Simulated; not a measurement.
# Te2Au2Rb2, PBE: a self-consistent calculation at fixed positions

Program: an electronic-structure code (development build), plane waves with its own PAW datasets. The cell is strained, with displaced atoms. It was generated, and needn't be a real material.

## Input

Lengths are in Å, energies in eV and positions fractional. Keys for the starting density, mixing and convergence are left out.

```yaml
crystal:
  lattice:
    - [5.954101, -0.001473, -0.060044]
    - [-0.00126, 5.104338, -0.027172]
    - [-0.072881, -0.038553, 7.1678]
  atoms:
    - { symbol: Te, position: [0.236573, 0.999224, 0.300979] }
    - { symbol: Te, position: [0.723589, 0.940325, 0.694864] }
    - { symbol: Au, position: [0.96246, 0.00586, 0.009405] }
    - { symbol: Au, position: [0.512603, 0.054595, 0.964951] }
    - { symbol: Rb, position: [0.184411, 0.504956, 0.700796] }
    - { symbol: Rb, position: [0.73298, 0.516556, 0.27751] }
kpoints:
  mp_grid: { grid: [3, 4, 3], shift: [0.0, 0.0, 0.0] }
magnetization:
  spin_polarized: false
scf:
  occupations: { method: fermi_dirac }
  lower_state_search: "off"
hamiltonian:
  pseudopotentials: { kind: paw }
  xc: pbe
basis:
  ecutwfc: 420
```

## Result

- Free energy: -46796.5125 eV per cell, -7799.4188 eV per atom (its zero depends on the PAW datasets)
- Energy extrapolated to zero smearing: -46796.5123 eV per cell
- Valence electrons: 88
- k-points at the start of the run: 19
- Spin: not polarised

Electrons near each atom are the smooth valence density's integral over a sphere (radii in Å: Te 1.40, Au 1.40, Rb 1.40). The spheres may overlap, only waves up to 11 Å⁻¹ are summed, and the values aren't ionic charges.

| Atom | Electrons |
|---|---|
| Te 1 | 14.11 |
| Te 2 | 14.30 |
| Au 3 | 17.90 |
| Au 4 | 17.94 |
| Rb 5 | 7.45 |
| Rb 6 | 7.45 |

Long-wave Fourier components of the smooth valence density, as the integral over the cell of the density times exp(-iG·r), in electrons:

| h k l | d, Å | Re | Im |
|---|---|---|---|
| 0 0 1 | 7.166 | 21.2 | 2.37 |
| 1 0 0 | 5.953 | 0.56 | 5.59 |
| 0 1 0 | 5.104 | 43.1 | -0.25 |
| 1 0 -1 | 4.625 | 11.9 | 9.36 |
| 1 0 1 | 4.534 | -12.4 | 0.98 |
| 0 1 -1 | 4.179 | 25.9 | -8.36 |
| 0 1 1 | 4.136 | 20.6 | -5.48 |
| 1 -1 0 | 3.876 | 2.05 | -0.46 |
| 1 1 0 | 3.874 | -5.83 | 6.57 |
| 0 0 2 | 3.583 | -0.59 | 2.47 |
| 1 1 -1 | 3.438 | 31.6 | 18.5 |
| 1 -1 -1 | 3.417 | 26.9 | 4.63 |
| 1 -1 1 | 3.402 | -27.4 | -5.68 |
| 1 1 1 | 3.378 | -24.7 | -3.49 |

This state isn't known to be the ground state.
